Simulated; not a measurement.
# Cd4O8Ag2, r2SCAN: a self-consistent calculation at fixed positions

Program: an electronic-structure code (development build), plane waves with its own PAW datasets. The cell is a known structure type with other elements put in, at an estimated volume. It was generated, and needn't be a real material.

## Input

Lengths are in Å, energies in eV and positions fractional. Keys for the starting density, mixing and convergence are left out.

```yaml
crystal:
  lattice:
    - [0.0, 4.499684, 4.499684]
    - [4.499684, 0.0, 4.499684]
    - [4.499684, 4.499684, 0.0]
  atoms:
    - { symbol: Cd, position: [0.625, 0.625, 0.625] }
    - { symbol: Cd, position: [0.125, 0.625, 0.625] }
    - { symbol: Cd, position: [0.625, 0.625, 0.125] }
    - { symbol: Cd, position: [0.625, 0.125, 0.625] }
    - { symbol: O, position: [0.865, 0.865, 0.865] }
    - { symbol: O, position: [0.845, 0.385, 0.385] }
    - { symbol: O, position: [0.865, 0.865, 0.405] }
    - { symbol: O, position: [0.385, 0.845, 0.385] }
    - { symbol: O, position: [0.405, 0.865, 0.865] }
    - { symbol: O, position: [0.385, 0.385, 0.385] }
    - { symbol: O, position: [0.865, 0.405, 0.865] }
    - { symbol: O, position: [0.385, 0.385, 0.845] }
    - { symbol: Ag, position: [0.0, 0.0, 0.0] }
    - { symbol: Ag, position: [0.25, 0.25, 0.25] }
kpoints:
  mp_grid: { grid: [4, 4, 4], shift: [0.0, 0.0, 0.0] }
magnetization:
  spin_polarized: false
scf:
  occupations: { method: fermi_dirac }
  lower_state_search: "off"
hamiltonian:
  pseudopotentials: { kind: paw }
  xc: r2scan
basis:
  ecutwfc: 500
```

## Result

- Free energy: -52813.7476 eV per cell, -3772.4105 eV per atom (its zero depends on the PAW datasets)
- Energy extrapolated to zero smearing: -52813.5082 eV per cell
- Valence electrons: 166
- k-points at the start of the run: 8
- Spin: not polarised

Electrons near each atom are the smooth valence density's integral over a sphere (radii in Å: Cd 1.40, O 0.95, Ag 1.40). The spheres may overlap, only waves up to 11 Å⁻¹ are summed, and the values aren't ionic charges.

| Atom | Electrons |
|---|---|
| Cd 1 | 19.06 |
| Cd 2 | 19.06 |
| Cd 3 | 19.06 |
| Cd 4 | 19.06 |
| O 5 | 5.62 |
| O 6 | 5.62 |
| O 7 | 5.62 |
| O 8 | 5.62 |
| O 9 | 5.62 |
| O 10 | 5.62 |
| O 11 | 5.62 |
| O 12 | 5.62 |
| Ag 13 | 18.10 |
| Ag 14 | 18.10 |

Long-wave Fourier components of the smooth valence density, as its integral over the cell times exp(-iG·r), in electrons:

| h k l | d, Å | Re | Im |
|---|---|---|---|
| 0 0 1 | 5.196 | -10.9 | 10.9 |
| 0 1 0 | 5.196 | -10.9 | 10.9 |
| 1 0 0 | 5.196 | -10.9 | 10.9 |
| 1 1 1 | 5.196 | -10.9 | -10.9 |
| 0 1 -1 | 3.182 | 26.6 | 0.00 |
| 1 0 -1 | 3.182 | 26.6 | 0.00 |
| 1 1 2 | 3.182 | 26.6 | 0.00 |
| 1 2 1 | 3.182 | 26.6 | 0.00 |
| 1 -1 0 | 3.182 | 26.6 | 0.00 |
| 2 1 1 | 3.182 | 26.6 | 0.00 |
| 0 1 2 | 2.713 | 28.6 | 28.6 |
| 0 2 1 | 2.713 | 28.6 | 28.6 |
| 1 0 2 | 2.713 | 28.6 | 28.6 |
| 1 1 -1 | 2.713 | 28.6 | -28.6 |

This state isn't known to be the ground state.
